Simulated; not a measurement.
# BiKS3, r2SCAN with spin-orbit coupling: a self-consistent calculation at fixed positions

Program: an electronic-structure code (development build), plane waves with its own PAW datasets. The cell is a crystal's, with a point defect. It was generated, and needn't be a real material.

## Input

Lengths are in Å, energies in eV and positions fractional. Keys for the starting density, mixing and convergence are left out.

```yaml
crystal:
  lattice:
    - [2.127681, 3.70619, -0.112948]
    - [-2.167925, 3.729425, -0.189836]
    - [0.150538, -2.790306, 7.761663]
  atoms:
    - { symbol: Bi, position: [0.972888, 0.970421, 0.99926] }
    - { symbol: K, position: [0.536266, 0.384195, 0.482466] }
    - { symbol: S, position: [0.700382, 0.777762, 0.229548] }
    - { symbol: S, position: [0.264754, 0.250342, 0.788715] }
    - { symbol: S, position: [0.776114, 0.519332, 0.892618] }
kpoints:
  mp_grid: { grid: [5, 5, 3], shift: [0.0, 0.0, 0.5] }
magnetization:
  noncollinear: true
  spin_orbit: true
scf:
  occupations: { method: cold, width: 0.0279 }
hamiltonian:
  pseudopotentials: { kind: paw_fr }
  xc: r2scan
basis:
  ecutwfc: 500
```

## Result

- Free energy: -16634.8490 eV per cell, -3326.9698 eV per atom (its zero depends on the PAW datasets)
- Energy extrapolated to zero smearing: -16634.8490 eV per cell
- Valence electrons: 42
- k-points at the start of the run: 38
- Spin: spinor wavefunctions, with every site's spin moment under 0.01 μB

Electrons near each atom are the smooth valence density's integral over a sphere (radii in Å: Bi 1.40, K 1.40, S 1.32). The spheres may overlap, only waves up to 11 Å⁻¹ are summed, and the values aren't ionic charges.

| Atom | Electrons |
|---|---|
| Bi 1 | 12.94 |
| K 2 | 7.89 |
| S 3 | 5.27 |
| S 4 | 5.47 |
| S 5 | 5.80 |

Long-wave Fourier components of the smooth valence density, as its integral over the cell times exp(-iG·r), in electrons:

| h k l | d, Å | Re | Im |
|---|---|---|---|
| 0 0 1 | 7.638 | 11.4 | 2.24 |
| 0 0 2 | 3.819 | 9.52 | 5.67 |
| 1 1 -1 | 3.708 | 0.03 | -1.12 |
| 1 0 0 | 3.649 | 2.66 | 6.15 |
| 0 1 0 | 3.640 | 1.99 | -1.74 |
| 0 1 -1 | 3.623 | 4.91 | 7.79 |
| 1 0 -1 | 3.533 | 10.3 | 0.73 |
| 1 1 0 | 3.447 | 5.99 | 2.57 |
| 1 1 -2 | 3.235 | 16.0 | 5.39 |
| 1 0 1 | 3.095 | 17.1 | 3.49 |
| 0 1 1 | 3.029 | 14.2 | 2.98 |
| 0 1 -2 | 2.999 | 0.83 | 1.34 |
| 1 0 -2 | 2.894 | 4.88 | 3.37 |
| 1 1 1 | 2.775 | 2.43 | -2.09 |

This state isn't known to be the ground state.
